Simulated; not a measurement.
# Se6Al4, PBEsol with spin-orbit coupling: a self-consistent calculation at fixed positions

Program: an electronic-structure code (development build), plane waves with its own PAW datasets. The cell is strained, with displaced atoms. It was generated, and needn't be a real material.

## Input

Lengths are in Å, energies in eV and positions fractional. Keys for the starting density, mixing and convergence are left out.

```yaml
crystal:
  lattice:
    - [-0.099666, 6.569342, -0.128016]
    - [5.70138, -3.371156, 0.048537]
    - [3.675614, 0.063232, -6.103399]
  atoms:
    - { symbol: Se, position: [0.728509, 0.336768, 0.998068] }
    - { symbol: Se, position: [0.576969, 0.333073, 0.484526] }
    - { symbol: Se, position: [0.085908, 0.997998, 0.002067] }
    - { symbol: Se, position: [0.917476, 0.991576, 0.501675] }
    - { symbol: Se, position: [0.411352, 0.659179, 0.019456] }
    - { symbol: Se, position: [0.256639, 0.664119, 0.50013] }
    - { symbol: Al, position: [0.448732, 0.063137, 0.871455] }
    - { symbol: Al, position: [0.646661, 0.112879, 0.354035] }
    - { symbol: Al, position: [0.102204, 0.396771, 0.883447] }
    - { symbol: Al, position: [0.288382, 0.418813, 0.377512] }
kpoints:
  mp_grid: { grid: [4, 4, 3], shift: [0.0, 0.0, 0.5] }
magnetization:
  noncollinear: true
  spin_orbit: true
scf:
  occupations: { method: fermi_dirac }
hamiltonian:
  pseudopotentials: { kind: paw_fr }
  xc: pbesol
total_charge: -1
basis:
  ecutwfc: 420
```

## Result

- Free energy: -34641.6379 eV per cell, -3464.1638 eV per atom (its zero depends on the PAW datasets)
- Energy extrapolated to zero smearing: -34641.5653 eV per cell
- Valence electrons: 109
- k-points at the start of the run: 26
- Spin: spinor wavefunctions, with every site's spin moment under 0.01 μB

Electrons near each atom are the smooth valence density's integral over a sphere (radii in Å: Se 1.40, Al 1.40). The spheres may overlap, only waves up to 11 Å⁻¹ are summed, and the values aren't ionic charges.

| Atom | Electrons |
|---|---|
| Se 1 | 15.42 |
| Se 2 | 15.40 |
| Se 3 | 15.24 |
| Se 4 | 15.20 |
| Se 5 | 15.42 |
| Se 6 | 15.39 |
| Al 7 | 2.60 |
| Al 8 | 2.69 |
| Al 9 | 2.44 |
| Al 10 | 2.85 |

Long-wave Fourier components of the smooth valence density, as its integral over the cell times exp(-iG·r), in electrons:

| h k l | d, Å | Re | Im |
|---|---|---|---|
| 0 0 1 | 6.090 | 0.15 | -3.22 |
| 1 -1 0 | 5.549 | 0.46 | 0.02 |
| 0 1 1 | 5.380 | -0.14 | 1.03 |
| 1 0 0 | 5.315 | -4.05 | -3.14 |
| 1 0 1 | 4.836 | 0.09 | 2.39 |
| 0 1 0 | 4.830 | -0.74 | -2.61 |
| 1 -1 -1 | 4.781 | -2.03 | -2.07 |
| 1 -1 1 | 3.649 | 0.05 | -2.98 |
| 0 1 2 | 3.532 | 5.57 | 0.22 |
| 1 0 -1 | 3.493 | -0.36 | -3.07 |
| 1 -2 -1 | 3.310 | -0.25 | -31.5 |
| 2 -1 0 | 3.282 | 39.0 | 1.34 |
| 1 1 1 | 3.225 | 1.32 | -36.6 |
| 1 0 2 | 3.100 | -3.67 | -1.62 |

This state isn't known to be the ground state.
